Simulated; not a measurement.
# In6Zn8Cl2, r2SCAN: a self-consistent calculation at fixed positions

Program: an electronic-structure code (development build), plane waves with its own PAW datasets. The cell is a known structure type with other elements put in, at an estimated volume. It was generated, and needn't be a real material.

## Input

Lengths are in Å, energies in eV and positions fractional. Keys for the starting density, mixing and convergence are left out.

```yaml
crystal:
  lattice:
    - [-3.900962, 3.900962, 5.408655]
    - [3.900962, -3.900962, 5.408655]
    - [3.900962, 3.900962, -5.408655]
  atoms:
    - { symbol: In, position: [0.25, 0.25, 0.0] }
    - { symbol: In, position: [0.75, 0.75, 0.0] }
    - { symbol: In, position: [0.66103, 0.83897, 0.5] }
    - { symbol: In, position: [0.83897, 0.33897, 0.17794] }
    - { symbol: In, position: [0.33897, 0.16103, 0.5] }
    - { symbol: In, position: [0.16103, 0.66103, 0.82206] }
    - { symbol: Zn, position: [0.34241, 0.55607, 0.5] }
    - { symbol: Zn, position: [0.55607, 0.05607, 0.21366] }
    - { symbol: Zn, position: [0.05607, 0.84241, 0.5] }
    - { symbol: Zn, position: [0.84241, 0.34241, 0.78634] }
    - { symbol: Zn, position: [0.15759, 0.65759, 0.21366] }
    - { symbol: Zn, position: [0.94393, 0.15759, 0.5] }
    - { symbol: Zn, position: [0.44393, 0.94393, 0.78634] }
    - { symbol: Zn, position: [0.65759, 0.44393, 0.5] }
    - { symbol: Cl, position: [0.0, 0.0, 0.0] }
    - { symbol: Cl, position: [0.5, 0.5, 0.0] }
kpoints:
  mp_grid: { grid: [3, 3, 3], shift: [0.5, 0.5, 0.5] }
magnetization:
  spin_polarized: false
scf:
  occupations: { method: fermi_dirac }
  lower_state_search: "off"
hamiltonian:
  pseudopotentials: { kind: paw }
  xc: r2scan
basis:
  ecutwfc: 500
```

## Result

- Free energy: -62443.6387 eV per cell, -3902.7274 eV per atom (its zero depends on the PAW datasets)
- Energy extrapolated to zero smearing: -62443.5328 eV per cell
- Valence electrons: 188
- k-points at the start of the run: 6
- Spin: not polarised

Electrons near each atom are the smooth valence density's integral over a sphere (radii in Å: In 1.40, Zn 1.40, Cl 1.28). The spheres may overlap, only waves up to 11 Å⁻¹ are summed, and the values aren't ionic charges.

| Atom | Electrons |
|---|---|
| In 1 | 11.38 |
| In 2 | 11.38 |
| In 3 | 11.32 |
| In 4 | 11.32 |
| In 5 | 11.32 |
| In 6 | 11.32 |
| Zn 7 | 11.28 |
| Zn 8 | 11.28 |
| Zn 9 | 11.28 |
| Zn 10 | 11.28 |
| Zn 11 | 11.28 |
| Zn 12 | 11.28 |
| Zn 13 | 11.28 |
| Zn 14 | 11.28 |
| Cl 15 | 6.30 |
| Cl 16 | 6.30 |

Long-wave Fourier components of the smooth valence density, as its integral over the cell times exp(-iG·r), in electrons:

| h k l | d, Å | Re | Im |
|---|---|---|---|
| 0 0 1 | 5.517 | -12.1 | 0.00 |
| 1 -1 0 | 5.517 | -12.1 | 0.00 |
| 1 1 -1 | 5.409 | -35.3 | 0.00 |
| 1 -1 1 | 3.901 | -5.77 | 0.00 |
| 1 -1 -1 | 3.901 | -5.77 | 0.00 |
| 0 2 -1 | 3.862 | 4.45 | 0.00 |
| 1 1 0 | 3.862 | 4.45 | 0.00 |
| 1 1 -2 | 3.862 | 4.45 | 0.00 |
| 2 0 -1 | 3.862 | 4.45 | 0.00 |
| 0 1 1 | 3.321 | -7.95 | 0.00 |
| 0 1 -2 | 3.321 | 7.95 | 0.00 |
| 1 0 1 | 3.321 | 7.95 | 0.00 |
| 1 0 -2 | 3.321 | -7.95 | 0.00 |
| 1 -2 0 | 3.321 | 7.95 | 0.00 |

This state isn't known to be the ground state.
